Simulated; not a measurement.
# Li2O2Br2, r2SCAN: a self-consistent calculation at fixed positions

Program: an electronic-structure code (development build), plane waves with its own PAW datasets. The cell is a known structure type with other elements put in, then strained and with its atoms displaced. It was generated, and needn't be a real material.

## Input

Lengths are in Å, energies in eV and positions fractional. Keys for the starting density, mixing and convergence are left out.

```yaml
crystal:
  lattice:
    - [3.588508, 0.033718, 0.039842]
    - [0.033718, 3.591069, 0.006584]
    - [0.075568, 0.012487, 6.901421]
  atoms:
    - { symbol: Li, position: [0.069749, 0.472736, 0.153197] }
    - { symbol: Li, position: [0.500948, 0.0124, 0.855149] }
    - { symbol: O, position: [0.981698, 0.059483, 0.002011] }
    - { symbol: O, position: [0.432422, 0.504661, 0.005217] }
    - { symbol: Br, position: [0.047937, 0.542603, 0.634255] }
    - { symbol: Br, position: [0.451008, 0.01146, 0.32748] }
kpoints:
  mp_grid: { grid: [5, 5, 3], shift: [0.0, 0.0, 0.5] }
magnetization:
  spin_polarized: false
scf:
  occupations: { method: fermi_dirac }
  lower_state_search: "off"
hamiltonian:
  pseudopotentials: { kind: paw }
  xc: r2scan
basis:
  ecutwfc: 500
```

## Result

- Free energy: -7129.3603 eV per cell, -1188.2267 eV per atom (its zero depends on the PAW datasets)
- Energy extrapolated to zero smearing: -7129.2580 eV per cell
- Valence electrons: 32
- k-points at the start of the run: 38
- Spin: not polarised

Electrons near each atom are the smooth valence density's integral over a sphere (radii in Å: Li 1.40, O 0.95, Br 1.40). The spheres may overlap, only waves up to 11 Å⁻¹ are summed, and the values aren't ionic charges.

| Atom | Electrons |
|---|---|
| Li 1 | 4.28 |
| Li 2 | 3.08 |
| O 3 | 5.36 |
| O 4 | 5.39 |
| Br 5 | 5.90 |
| Br 6 | 5.90 |

Long-wave Fourier components of the smooth valence density, as its integral over the cell times exp(-iG·r), in electrons:

| h k l | d, Å | Re | Im |
|---|---|---|---|
| 0 0 1 | 6.900 | 7.84 | -1.14 |
| 0 1 0 | 3.591 | -0.26 | -1.43 |
| 1 0 0 | 3.587 | 0.27 | -4.55 |
| 0 0 2 | 3.450 | 6.00 | -0.97 |
| 1 0 1 | 3.212 | -1.32 | 1.26 |
| 0 1 1 | 3.189 | -0.71 | -4.14 |
| 0 1 -1 | 3.181 | 1.34 | -0.38 |
| 1 0 -1 | 3.155 | 0.54 | -2.78 |
| 1 1 0 | 2.562 | 0.58 | 1.72 |
| 1 0 2 | 2.514 | 0.03 | -6.67 |
| 1 -1 0 | 2.514 | 0.29 | 3.78 |
| 0 1 2 | 2.492 | -0.56 | 5.54 |
| 0 1 -2 | 2.484 | -1.33 | -7.81 |
| 1 0 -2 | 2.460 | 1.91 | 5.66 |

This state isn't known to be the ground state.
